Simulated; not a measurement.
# Zn4Tb2, r2SCAN: a self-consistent calculation at fixed positions

Program: an electronic-structure code (development build), plane waves with its own PAW datasets. The cell is a crystal's, with a point defect. It was generated, and needn't be a real material.

## Input

Lengths are in Å, energies in eV and positions fractional. Keys for the starting density, mixing and convergence are left out.

```yaml
crystal:
  lattice:
    - [-2.360793, 3.763283, 3.863194]
    - [4.699773, -0.003111, -0.010168]
    - [2.35581, 3.775217, -3.877753]
  atoms:
    - { symbol: Zn, position: [0.766552, 0.563306, 0.683911] }
    - { symbol: Tb, position: [0.220783, 0.459388, 0.303857] }
    - { symbol: Zn, position: [0.220625, 0.166204, 0.903406] }
    - { symbol: Tb, position: [0.620378, 0.168482, 0.287215] }
    - { symbol: Zn, position: [0.793288, 0.857598, 0.065429] }
    - { symbol: Zn, position: [0.376258, 0.776772, 0.729818] }
kpoints:
  mp_grid: { grid: [4, 5, 4], shift: [0.5, 0.0, 0.5] }
magnetization:
  spin_polarized: false
scf:
  occupations: { method: fermi_dirac }
  lower_state_search: standard
hamiltonian:
  pseudopotentials: { kind: paw }
  xc: r2scan
basis:
  ecutwfc: 500
```

## Result

- Free energy: -33204.6668 eV per cell, -5534.1111 eV per atom (its zero depends on the PAW datasets)
- Energy extrapolated to zero smearing: -33204.4978 eV per cell
- Valence electrons: 86
- k-points at the start of the run: 40
- Spin: not polarised

Electrons near each atom are the smooth valence density's integral over a sphere (radii in Å: Zn 1.40, Tb 1.40). The spheres may overlap, only waves up to 11 Å⁻¹ are summed, and the values aren't ionic charges.

| Atom | Electrons |
|---|---|
| Zn 1 | 10.94 |
| Tb 2 | 16.80 |
| Zn 3 | 11.26 |
| Tb 4 | 16.92 |
| Zn 5 | 11.25 |
| Zn 6 | 11.20 |

Long-wave Fourier components of the smooth valence density, as the integral over the cell of the density times exp(-iG·r), in electrons:

| h k l | d, Å | Re | Im |
|---|---|---|---|
| 0 0 1 | 5.408 | 3.93 | -8.30 |
| 1 0 0 | 5.387 | -10.3 | -1.79 |
| 1 -1 -1 | 4.024 | 3.03 | -8.16 |
| 0 1 0 | 4.008 | -2.99 | -3.06 |
| 1 -1 0 | 3.991 | 0.71 | 6.62 |
| 0 1 1 | 3.986 | -4.34 | 1.06 |
| 1 0 -1 | 3.865 | 2.32 | -1.43 |
| 1 0 1 | 3.769 | 9.16 | 1.47 |
| 1 -1 -2 | 2.783 | 26.1 | -1.16 |
| 2 -1 -1 | 2.779 | -13.7 | 5.48 |
| 0 1 -1 | 2.774 | 29.0 | 1.23 |
| 1 1 0 | 2.767 | -12.1 | 7.91 |
| 0 1 2 | 2.752 | 33.2 | 3.71 |
| 1 -1 1 | 2.750 | 27.1 | 6.64 |

This state isn't known to be the ground state. Spin polarisation was switched off, and a magnetic state may lie much lower.
